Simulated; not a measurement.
# Cu4Sb2O4, PBE with spin-orbit coupling: a self-consistent calculation at fixed positions

Program: an electronic-structure code (development build), plane waves with its own PAW datasets. The cell is a known structure type with other elements put in, at an estimated volume. It was generated, and needn't be a real material.

## Input

Lengths are in Å, energies in eV and positions fractional. Keys for the starting density, mixing and convergence are left out.

```yaml
crystal:
  lattice:
    - [4.077807, 4.110985, 0.0]
    - [4.077807, -4.110985, 0.0]
    - [4.039769, 0.0, -4.389977]
  atoms:
    - { symbol: Cu, position: [0.0, 0.0, 0.0] }
    - { symbol: Cu, position: [0.0, 0.0, 0.5] }
    - { symbol: Sb, position: [0.3725, 0.6275, 0.75] }
    - { symbol: Sb, position: [0.6275, 0.3725, 0.25] }
    - { symbol: O, position: [0.3541, 0.9875, 0.7899] }
    - { symbol: O, position: [0.0125, 0.6459, 0.7101] }
    - { symbol: O, position: [0.6459, 0.0125, 0.2101] }
    - { symbol: O, position: [0.9875, 0.3541, 0.2899] }
    - { symbol: Cu, position: [0.5, 0.0, 0.0] }
    - { symbol: Cu, position: [0.0, 0.5, 0.5] }
kpoints:
  mp_grid: { grid: [4, 4, 4], shift: [0.0, 0.0, 0.5] }
magnetization:
  noncollinear: true
  spin_orbit: true
scf:
  occupations: { method: fermi_dirac, width: 0.0439 }
hamiltonian:
  pseudopotentials: { kind: paw_fr }
  xc: pbe
basis:
  ecutwfc: 420
```

## Result

- Free energy: -41740.3160 eV per cell, -4174.0316 eV per atom (its zero depends on the PAW datasets)
- Energy extrapolated to zero smearing: -41740.2978 eV per cell
- Valence electrons: 130
- k-points at the start of the run: 20
- Spin: spinor wavefunctions, with every site's spin moment under 0.01 μB

Electrons near each atom are the smooth valence density's integral over a sphere (radii in Å: Cu 1.40, Sb 1.40, O 0.95). The spheres may overlap, only waves up to 11 Å⁻¹ are summed, and the values aren't ionic charges.

| Atom | Electrons |
|---|---|
| Cu 1 | 18.97 |
| Cu 2 | 18.97 |
| Sb 3 | 12.87 |
| Sb 4 | 12.87 |
| O 5 | 5.70 |
| O 6 | 5.70 |
| O 7 | 5.70 |
| O 8 | 5.70 |
| Cu 9 | 19.00 |
| Cu 10 | 19.00 |

Long-wave Fourier components of the smooth valence density, as its integral over the cell times exp(-iG·r), in electrons:

| h k l | d, Å | Re | Im |
|---|---|---|---|
| 0 1 0 | 4.847 | 21.6 | 0.00 |
| 1 0 0 | 4.847 | 21.6 | 0.00 |
| 0 1 1 | 4.820 | 12.3 | 0.00 |
| 1 0 1 | 4.820 | -12.3 | 0.00 |
| 1 -1 0 | 4.111 | -14.2 | 0.00 |
| 1 -1 1 | 3.001 | -4.90 | 0.00 |
| 1 -1 -1 | 3.001 | 4.90 | 0.00 |
| 1 1 0 | 3.001 | 8.04 | 0.00 |
| 1 1 2 | 2.975 | -1.90 | 0.00 |
| 0 2 1 | 2.895 | 26.5 | 0.00 |
| 2 0 1 | 2.895 | -26.5 | 0.00 |
| 0 1 -1 | 2.618 | 48.3 | 0.00 |
| 1 0 -1 | 2.618 | -48.3 | 0.00 |
| 0 1 2 | 2.606 | 37.8 | 0.00 |

This state isn't known to be the ground state.
